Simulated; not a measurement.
# Li2Tm2S4, PBE +U: a self-consistent calculation at fixed positions

Program: an electronic-structure code (development build), plane waves with its own PAW datasets. The cell is a known structure type with other elements put in, at an estimated volume. It was generated, and needn't be a real material.

## Input

Lengths are in Å, energies in eV and positions fractional. Keys for the starting density, mixing and convergence are left out.

```yaml
crystal:
  lattice:
    - [3.49705516, 0.0, 0.0]
    - [-3.49705616, 6.05708541, 0.0]
    - [0.0, -2.01902482, 5.99042553]
  atoms:
    - { symbol: Li, position: [0.5, 0.0, 0.5] }
    - { symbol: Li, position: [0.5, 0.5, 0.5] }
    - { symbol: Tm, position: [0.0, 0.0, 0.0], spin: 2.0 }
    - { symbol: Tm, position: [0.0, 0.5, 0.0], spin: -2.0 }
    - { symbol: S, position: [0.262, 0.262, 0.786] }
    - { symbol: S, position: [0.262, 0.762, 0.786] }
    - { symbol: S, position: [0.738, 0.238, 0.214] }
    - { symbol: S, position: [0.738, 0.738, 0.214] }
kpoints:
  mp_grid: { grid: [6, 3, 3], shift: [0.0, 0.0, 0.0] }
magnetization:
  spin_polarized: true
scf:
  occupations: { method: fermi_dirac, width: 0.0242 }
hamiltonian:
  pseudopotentials: { kind: paw }
  xc: pbe
  hubbard:
    projectors: all-electron-ortho-atomic
    sites: [{ species: Tm, l: f, u_eff: 7.43 }]
total_charge: 2
basis:
  ecutwfc: 420
```

## Result

- Free energy: -29867.3483 eV per cell, -3733.4185 eV per atom (its zero depends on the PAW datasets)
- Energy extrapolated to zero smearing: -29867.3465 eV per cell
- Valence electrons: 74
- k-points at the start of the run: 20
- Spin: collinear
- Total spin moment of the cell: about 0.0 μB

Electrons near each atom are the smooth valence density's integral over a sphere (radii in Å: Li 1.40, Tm 1.40, S 1.32). The spheres may overlap, only waves up to 11 Å⁻¹ are summed, and the values aren't ionic charges. The spin moments are the program's own, from other spheres that don't overlap.

| Atom | Electrons | Spin moment, μB |
|---|---|---|
| Li 1 | 2.53 | 0.00 |
| Li 2 | 2.53 | 0.00 |
| Tm 3 | 21.37 | 2.00 |
| Tm 4 | 21.37 | -2.00 |
| S 5 | 5.51 | -0.01 |
| S 6 | 5.51 | 0.01 |
| S 7 | 5.51 | 0.01 |
| S 8 | 5.51 | -0.01 |

Long-wave Fourier components of the smooth valence density, as its integral over the cell times exp(-iG·r), in electrons:

| h k l | d, Å | Re | Im |
|---|---|---|---|
| 0 0 1 | 5.990 | 40.2 | 0.00 |
| 0 0 2 | 2.995 | 25.5 | 0.00 |
| 0 2 -1 | 2.986 | 26.6 | 0.00 |
| 1 0 0 | 2.986 | 26.6 | 0.00 |
| 1 -2 0 | 2.986 | 26.6 | 0.00 |
| 0 2 0 | 2.870 | 24.3 | 0.00 |
| 1 0 -1 | 2.870 | 24.3 | 0.00 |
| 1 -2 1 | 2.870 | 24.3 | 0.00 |
| 0 2 -2 | 2.511 | 38.0 | 0.00 |
| 1 -2 -1 | 2.511 | 38.0 | 0.00 |
| 1 0 1 | 2.511 | 38.0 | 0.00 |
| 0 2 1 | 2.316 | 20.5 | 0.00 |
| 1 0 -2 | 2.316 | 20.5 | 0.00 |
| 1 -2 2 | 2.316 | 20.5 | 0.00 |

This state isn't known to be the ground state. An open f shell has many self-consistent states, and a run often ends in a higher one.
